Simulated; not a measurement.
# Rh4Sr2, PBE0: a self-consistent calculation at fixed positions

Program: an electronic-structure code (development build), plane waves with its own PAW datasets. The cell is a known structure type with other elements put in, at an estimated volume. It was generated, and needn't be a real material.

## Input

Lengths are in Å, energies in eV and positions fractional. Keys for the starting density, mixing and convergence are left out.

```yaml
crystal:
  lattice:
    - [0.0, 3.846236, 3.846236]
    - [3.846236, 0.0, 3.846236]
    - [3.846236, 3.846236, 0.0]
  atoms:
    - { symbol: Rh, position: [0.625, 0.625, 0.625] }
    - { symbol: Rh, position: [0.125, 0.625, 0.625] }
    - { symbol: Rh, position: [0.625, 0.625, 0.125] }
    - { symbol: Rh, position: [0.625, 0.125, 0.625] }
    - { symbol: Sr, position: [0.0, 0.0, 0.0] }
    - { symbol: Sr, position: [0.25, 0.25, 0.25] }
kpoints:
  mp_grid: { grid: [2, 2, 2], shift: [0, 0, 0] }
magnetization:
  spin_polarized: false
scf:
  occupations: { method: fermi_dirac }
hamiltonian:
  pseudopotentials: { kind: paw }
  xc: pbe0
basis:
  ecutwfc: 420
```

## Result

The hybrid ran on the mesh above. Its free energy and density were then corrected to a 4×4×4 mesh, by adding the change that a PBE run showed between the two meshes.

- Free energy: -32711.1646 eV per cell, -5451.8608 eV per atom (its zero depends on the PAW datasets)
- Valence electrons: 88
- k-points at the start of the run: 3
- Spin: not polarised

Electrons near each atom are the smooth valence density's integral over a sphere (radii in Å: Rh 1.40, Sr 1.40). The spheres may overlap, only waves up to 11 Å⁻¹ are summed, and the values aren't ionic charges.

| Atom | Electrons |
|---|---|
| Rh 1 | 16.29 |
| Rh 2 | 16.29 |
| Rh 3 | 16.29 |
| Rh 4 | 16.29 |
| Sr 5 | 8.18 |
| Sr 6 | 8.18 |

Long-wave Fourier components of the smooth valence density, as its integral over the cell times exp(-iG·r), in electrons:

| h k l | d, Å | Re | Im |
|---|---|---|---|
| 0 0 1 | 4.441 | -12.6 | 12.6 |
| 0 1 0 | 4.441 | -12.6 | 12.6 |
| 1 0 0 | 4.441 | -12.6 | 12.6 |
| 1 1 1 | 4.441 | -12.6 | -12.6 |
| 1 2 1 | 2.720 | 7.96 | 0.00 |
| 2 1 1 | 2.720 | 7.96 | 0.00 |
| 0 1 -1 | 2.720 | 7.96 | 0.00 |
| 1 0 -1 | 2.720 | 7.96 | 0.00 |
| 1 1 2 | 2.720 | 7.96 | 0.00 |
| 1 -1 0 | 2.720 | 7.96 | 0.00 |
| 0 1 2 | 2.319 | 14.8 | 14.8 |
| 0 2 1 | 2.319 | 14.8 | 14.8 |
| 1 0 2 | 2.319 | 14.8 | 14.8 |
| 1 1 -1 | 2.319 | 14.8 | -14.8 |

This state isn't known to be the ground state.
